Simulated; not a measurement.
# SiCaO4Li2, a composed functional: a self-consistent calculation at fixed positions

Program: an electronic-structure code (development build), plane waves with its own PAW datasets. The cell matches entry 1529968 of the Crystallography Open Database, at 0.993 times its volume per atom.

## Input

Lengths are in Å, energies in eV and positions fractional. Keys for the starting density, mixing and convergence are left out.

```yaml
crystal:
  lattice:
    - [-2.51785712, 2.51785712, 3.23574822]
    - [2.51785712, -2.51785712, 3.23574822]
    - [2.51785712, 2.51785712, -3.23574822]
  atoms:
    - { symbol: Si, position: [0.0, 0.0, 0.0] }
    - { symbol: Ca, position: [0.5, 0.5, 0.0] }
    - { symbol: O, position: [0.331, 0.331, 0.378] }
    - { symbol: O, position: [0.669, 0.047, 0.0] }
    - { symbol: O, position: [0.953, 0.953, 0.622] }
    - { symbol: O, position: [0.047, 0.669, 0.0] }
    - { symbol: Li, position: [0.75, 0.25, 0.5] }
    - { symbol: Li, position: [0.25, 0.75, 0.5] }
kpoints:
  mp_grid: { grid: [5, 5, 5], shift: [0.0, 0.0, 0.0] }
magnetization:
  spin_polarized: false
scf:
  occupations: { method: fermi_dirac }
  lower_state_search: "off"
hamiltonian:
  pseudopotentials: { kind: paw }
  xc: { exchange: r2scan, correlation: pbe }
basis:
  ecutwfc: 500
```

## Result

- Free energy: -5158.6226 eV per cell, -644.8278 eV per atom (its zero depends on the PAW datasets)
- Energy extrapolated to zero smearing: -5158.6226 eV per cell
- Valence electrons: 44
- k-points at the start of the run: 18
- Spin: not polarised

Electrons near each atom are the smooth valence density's integral over a sphere (radii in Å: Si 1.40, Ca 1.40, O 0.95, Li 1.40). The spheres may overlap, only waves up to 11 Å⁻¹ are summed, and the values aren't ionic charges.

| Atom | Electrons |
|---|---|
| Si 1 | 7.35 |
| Ca 2 | 8.48 |
| O 3 | 5.90 |
| O 4 | 5.90 |
| O 5 | 5.90 |
| O 6 | 5.90 |
| Li 7 | 3.75 |
| Li 8 | 3.75 |

Long-wave Fourier components of the smooth valence density, as its integral over the cell times exp(-iG·r), in electrons:

| h k l | d, Å | Re | Im |
|---|---|---|---|
| 0 1 0 | 3.974 | -0.20 | 0.00 |
| 0 1 -1 | 3.974 | -0.20 | 0.00 |
| 1 0 0 | 3.974 | -0.20 | 0.00 |
| 1 0 -1 | 3.974 | -0.20 | 0.00 |
| 0 0 1 | 3.561 | 6.50 | 0.00 |
| 1 -1 0 | 3.561 | 6.50 | 0.00 |
| 1 1 -1 | 3.236 | -0.99 | 0.00 |
| 1 -1 1 | 2.518 | -2.92 | 0.00 |
| 1 -1 -1 | 2.518 | -2.92 | 0.00 |
| 2 0 -1 | 2.395 | 7.85 | -13.0 |
| 0 2 -1 | 2.395 | 7.85 | -13.0 |
| 1 1 0 | 2.395 | 7.85 | 13.0 |
| 1 1 -2 | 2.395 | 7.85 | 13.0 |
| 2 -1 -1 | 2.127 | -6.05 | -6.74 |

This state isn't known to be the ground state.
